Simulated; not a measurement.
# ScMn4Be8, r2SCAN: a self-consistent calculation at fixed positions

Program: an electronic-structure code (development build), plane waves with its own PAW datasets. The cell is a known structure type with other elements put in, at an estimated volume. It was generated, and needn't be a real material.

## Input

Lengths are in Å, energies in eV and positions fractional. Keys for the starting density, mixing and convergence are left out.

```yaml
crystal:
  lattice:
    - [0.0, 0.0, 4.583105]
    - [3.970986, -3.970986, 2.291552]
    - [3.970986, 3.970986, -2.291552]
  atoms:
    - { symbol: Sc, position: [0.0, 0.0, 0.0] }
    - { symbol: Mn, position: [0.5, 0.0, 0.5] }
    - { symbol: Mn, position: [0.5, 0.5, 0.0] }
    - { symbol: Mn, position: [0.0, 0.0, 0.5] }
    - { symbol: Mn, position: [0.0, 0.5, 0.0] }
    - { symbol: Be, position: [0.5, 0.781, 0.781] }
    - { symbol: Be, position: [0.281, 0.219, 0.781] }
    - { symbol: Be, position: [0.5, 0.219, 0.219] }
    - { symbol: Be, position: [0.719, 0.781, 0.219] }
    - { symbol: Be, position: [0.0, 0.3378, 0.3378] }
    - { symbol: Be, position: [0.3378, 0.6622, 0.3378] }
    - { symbol: Be, position: [0.0, 0.6622, 0.6622] }
    - { symbol: Be, position: [0.6622, 0.3378, 0.6622] }
kpoints:
  mp_grid: { grid: [5, 3, 3], shift: [0.0, 0.0, 0.0] }
magnetization:
  spin_polarized: false
scf:
  occupations: { method: fermi_dirac, width: 0.036 }
  lower_state_search: "off"
hamiltonian:
  pseudopotentials: { kind: paw }
  xc: r2scan
basis:
  ecutwfc: 500
```

## Result

- Free energy: -18501.0453 eV per cell, -1423.1573 eV per atom (its zero depends on the PAW datasets)
- Energy extrapolated to zero smearing: -18501.0298 eV per cell
- Valence electrons: 87
- k-points at the start of the run: 16
- Spin: not polarised

Electrons near each atom are the smooth valence density's integral over a sphere (radii in Å: Sc 1.40, Mn 1.40, Be 1.31). The spheres may overlap, only waves up to 11 Å⁻¹ are summed, and the values aren't ionic charges.

| Atom | Electrons |
|---|---|
| Sc 1 | 9.55 |
| Mn 2 | 15.10 |
| Mn 3 | 15.10 |
| Mn 4 | 15.11 |
| Mn 5 | 15.11 |
| Be 6 | 2.21 |
| Be 7 | 2.21 |
| Be 8 | 2.21 |
| Be 9 | 2.21 |
| Be 10 | 1.95 |
| Be 11 | 1.95 |
| Be 12 | 1.95 |
| Be 13 | 1.95 |

Long-wave Fourier components of the smooth valence density, as its integral over the cell times exp(-iG·r), in electrons:

| h k l | d, Å | Re | Im |
|---|---|---|---|
| 0 0 1 | 5.616 | 7.31 | 0.00 |
| 0 1 0 | 5.616 | 7.31 | 0.00 |
| 0 1 -1 | 3.971 | -39.5 | 0.00 |
| 0 1 1 | 3.971 | -39.4 | 0.00 |
| 1 0 0 | 3.970 | 6.27 | 0.00 |
| 1 0 -1 | 3.970 | 6.28 | 0.00 |
| 1 1 -1 | 3.970 | 6.27 | 0.00 |
| 1 1 0 | 3.970 | 6.28 | 0.00 |
| 0 0 2 | 2.808 | 42.8 | 0.00 |
| 0 2 0 | 2.808 | 42.8 | 0.00 |
| 1 0 -2 | 2.807 | 5.78 | 0.00 |
| 1 1 -2 | 2.807 | 5.78 | 0.00 |
| 1 0 1 | 2.807 | 5.77 | 0.00 |
| 1 1 1 | 2.807 | 5.77 | 0.00 |

This state isn't known to be the ground state.
